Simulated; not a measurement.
# PrSi2, RPBE +U: a self-consistent calculation at fixed positions

Program: an electronic-structure code (development build), plane waves with its own PAW datasets. The cell is a known structure type with other elements put in, then strained and with its atoms displaced. It was generated, and needn't be a real material.

## Input

Lengths are in Å, energies in eV and positions fractional. Keys for the starting density, mixing and convergence are left out.

```yaml
crystal:
  lattice:
    - [4.158639, -0.060384, 0.035361]
    - [-2.131614, 3.627489, -0.064272]
    - [0.034641, -0.052704, 4.159146]
  atoms:
    - { symbol: Pr, position: [0.037204, 0.937126, 0.993374] }
    - { symbol: Si, position: [0.295397, 0.647992, 0.452233] }
    - { symbol: Si, position: [0.715005, 0.345854, 0.554354] }
kpoints:
  mp_grid: { grid: [5, 5, 4], shift: [0.5, 0.5, 0.0] }
magnetization:
  spin_polarized: false
scf:
  occupations: { method: fermi_dirac, width: 0.0952 }
hamiltonian:
  pseudopotentials: { kind: paw }
  xc: rpbe
  hubbard:
    projectors: all-electron-ortho-atomic
    sites: [{ species: Pr, l: f, u_eff: 3.43 }]
basis:
  ecutwfc: 420
```

## Result

- Free energy: -8221.2646 eV per cell, -2740.4215 eV per atom (its zero depends on the PAW datasets)
- Energy extrapolated to zero smearing: -8221.2367 eV per cell
- Valence electrons: 21
- k-points at the start of the run: 51
- Spin: not polarised

Electrons near each atom are the smooth valence density's integral over a sphere (radii in Å: Pr 1.40, Si 1.40). The spheres may overlap, only waves up to 11 Å⁻¹ are summed, and the values aren't ionic charges.

| Atom | Electrons |
|---|---|
| Pr 1 | 10.49 |
| Si 2 | 3.62 |
| Si 3 | 3.61 |

Eigenvalues of the Hubbard occupation matrices (for one spin):

- Pr 1 4f: 0.01 0.01 0.01 0.02 0.02 0.03 0.96

Long-wave Fourier components of the smooth valence density, as its integral over the cell times exp(-iG·r), in electrons:

| h k l | d, Å | Re | Im |
|---|---|---|---|
| 0 0 1 | 4.158 | 4.12 | 0.43 |
| 1 -1 0 | 3.644 | 3.49 | -4.11 |
| 0 1 0 | 3.595 | 4.45 | 2.70 |
| 1 0 0 | 3.555 | 5.96 | -1.60 |
| 1 -1 1 | 2.778 | 5.59 | -2.83 |
| 0 1 -1 | 2.754 | 5.03 | 1.70 |
| 1 -1 -1 | 2.705 | 4.22 | -2.94 |
| 1 0 1 | 2.704 | 4.37 | -0.88 |
| 1 0 -1 | 2.700 | 5.27 | -1.28 |
| 0 1 1 | 2.686 | 5.43 | 1.94 |
| 1 -2 0 | 2.103 | 1.65 | -2.29 |
| 0 0 2 | 2.079 | 2.66 | 0.19 |
| 2 -1 0 | 2.079 | 1.86 | -2.03 |
| 1 1 0 | 2.051 | 2.64 | 0.41 |

This state isn't known to be the ground state.
